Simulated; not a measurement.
# Pb2Lu2Cl, PBE: a self-consistent calculation at fixed positions

Program: an electronic-structure code (development build), plane waves with its own PAW datasets. The cell is a known structure type with other elements put in, at an estimated volume. It was generated, and needn't be a real material.

## Input

Lengths are in Å, energies in eV and positions fractional. Keys for the starting density, mixing and convergence are left out.

```yaml
crystal:
  lattice:
    - [0.0, 4.318436, 0.0]
    - [4.318436, 0.0, 0.0]
    - [2.159218, 2.159218, -7.178985]
  atoms:
    - { symbol: Pb, position: [0.15, 0.15, 0.7] }
    - { symbol: Pb, position: [0.85, 0.85, 0.3] }
    - { symbol: Lu, position: [0.75, 0.25, 0.5] }
    - { symbol: Lu, position: [0.25, 0.75, 0.5] }
    - { symbol: Cl, position: [0.5, 0.5, 0.0] }
kpoints:
  mp_grid: { grid: [4, 4, 3], shift: [0.5, 0.5, 0.5] }
magnetization:
  spin_polarized: false
scf:
  occupations: { method: fermi_dirac }
  lower_state_search: "off"
hamiltonian:
  pseudopotentials: { kind: paw }
  xc: pbe
basis:
  ecutwfc: 420
```

## Result

- Free energy: -54349.4270 eV per cell, -10869.8854 eV per atom (its zero depends on the PAW datasets)
- Energy extrapolated to zero smearing: -54349.3491 eV per cell
- Valence electrons: 85
- k-points at the start of the run: 16
- Spin: not polarised

Electrons near each atom are the smooth valence density's integral over a sphere (radii in Å: Pb 1.40, Lu 1.40, Cl 1.28). The spheres may overlap, only waves up to 11 Å⁻¹ are summed, and the values aren't ionic charges.

| Atom | Electrons |
|---|---|
| Pb 1 | 12.51 |
| Pb 2 | 12.51 |
| Lu 3 | 23.60 |
| Lu 4 | 23.60 |
| Cl 5 | 6.07 |

Long-wave Fourier components of the smooth valence density, as its integral over the cell times exp(-iG·r), in electrons:

| h k l | d, Å | Re | Im |
|---|---|---|---|
| 0 0 1 | 7.179 | -47.4 | 0.00 |
| 0 1 0 | 4.135 | 6.45 | 0.00 |
| 0 1 1 | 4.135 | 6.45 | 0.00 |
| 1 0 0 | 4.135 | 6.45 | 0.00 |
| 1 0 1 | 4.135 | 6.45 | 0.00 |
| 0 0 2 | 3.590 | 28.3 | 0.00 |
| 0 1 2 | 3.206 | -19.1 | 0.00 |
| 0 1 -1 | 3.206 | -19.1 | 0.00 |
| 1 0 2 | 3.206 | -19.1 | 0.00 |
| 1 0 -1 | 3.206 | -19.1 | 0.00 |
| 1 1 1 | 3.054 | -15.9 | 0.00 |
| 1 -1 0 | 3.054 | -15.9 | 0.00 |
| 1 1 0 | 2.810 | 31.8 | 0.00 |
| 1 1 2 | 2.810 | 31.8 | 0.00 |

This state isn't known to be the ground state.
